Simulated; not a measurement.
# NC5H5, PBE: a self-consistent calculation at fixed positions

Program: an electronic-structure code (development build), plane waves with its own PAW datasets. The system is an isolated atom, molecule or cluster in a periodic box.

## Input

Lengths are in Å, energies in eV and positions fractional. Keys for the starting density, mixing and convergence are left out.

```yaml
crystal:
  lattice:
    - [13.664601, 0.0, 0.0]
    - [0.0, 13.030261, 0.0]
    - [0.0, 0.0, 14.768354]
  atoms:
    - { symbol: "N", position: [0.397514476, 0.457649055, 0.541866476] }
    - { symbol: C, position: [0.454379726, 0.513472881, 0.590295587] }
    - { symbol: C, position: [0.536215315, 0.556771169, 0.551867027] }
    - { symbol: C, position: [0.56080409, 0.539849886, 0.458515249] }
    - { symbol: C, position: [0.502778436, 0.476203413, 0.412953988] }
    - { symbol: C, position: [0.417568594, 0.434711903, 0.455826824] }
    - { symbol: H, position: [0.441041182, 0.533949673, 0.65659063] }
    - { symbol: H, position: [0.584866108, 0.610783605, 0.590503068] }
    - { symbol: H, position: [0.628851887, 0.576019686, 0.433533182] }
    - { symbol: H, position: [0.514321546, 0.462698496, 0.34340937] }
    - { symbol: H, position: [0.371148113, 0.389216395, 0.411749471] }
kpoints:
  mp_grid: { grid: [1, 1, 1], shift: [0.0, 0.0, 0.0] }
magnetization:
  spin_polarized: false
scf:
  occupations: { method: methfessel_paxton, width: 0.0306 }
  lower_state_search: "off"
hamiltonian:
  pseudopotentials: { kind: paw }
  xc: pbe
basis:
  ecutwfc: 420
```

## Result

- Free energy: -1717.3281 eV per cell, -156.1207 eV per atom (its zero depends on the PAW datasets)
- Energy extrapolated to zero smearing: -1717.3281 eV per cell
- Valence electrons: 30
- k-points at the start of the run: 1
- Spin: not polarised

Electrons near each atom are the smooth valence density's integral over a sphere (radii in Å: N 1.02, C 1.06, H 0.66). The spheres may overlap, only waves up to 11 Å⁻¹ are summed, and the values aren't ionic charges.

| Atom | Electrons |
|---|---|
| N 1 | 5.58 |
| C 2 | 5.10 |
| C 3 | 4.63 |
| C 4 | 4.72 |
| C 5 | 4.80 |
| C 6 | 4.78 |
| H 7 | 0.96 |
| H 8 | 0.83 |
| H 9 | 0.85 |
| H 10 | 0.92 |
| H 11 | 0.88 |

Long-wave Fourier components of the smooth valence density, as its integral over the cell times exp(-iG·r), in electrons:

| h k l | d, Å | Re | Im |
|---|---|---|---|
| 0 0 1 | 14.768 | -26.3 | 0.22 |
| 1 0 0 | 13.665 | -26.3 | -3.46 |
| 0 1 0 | 13.030 | -27.6 | -0.41 |
| 1 0 1 | 10.030 | 24.0 | 2.91 |
| 1 0 -1 | 10.030 | 22.0 | 3.23 |
| 0 1 1 | 9.771 | 22.8 | 0.14 |
| 0 1 -1 | 9.771 | 25.7 | 0.66 |
| 1 1 0 | 9.430 | 21.4 | 3.30 |
| 1 -1 0 | 9.430 | 27.3 | 3.14 |
| 1 1 1 | 7.948 | -18.2 | -2.53 |
| 1 1 -1 | 7.948 | -18.8 | -3.33 |
| 1 -1 1 | 7.948 | -26.5 | -2.82 |
| 1 -1 -1 | 7.948 | -21.6 | -2.72 |
| 0 0 2 | 7.384 | 17.2 | -0.35 |

This state isn't known to be the ground state.
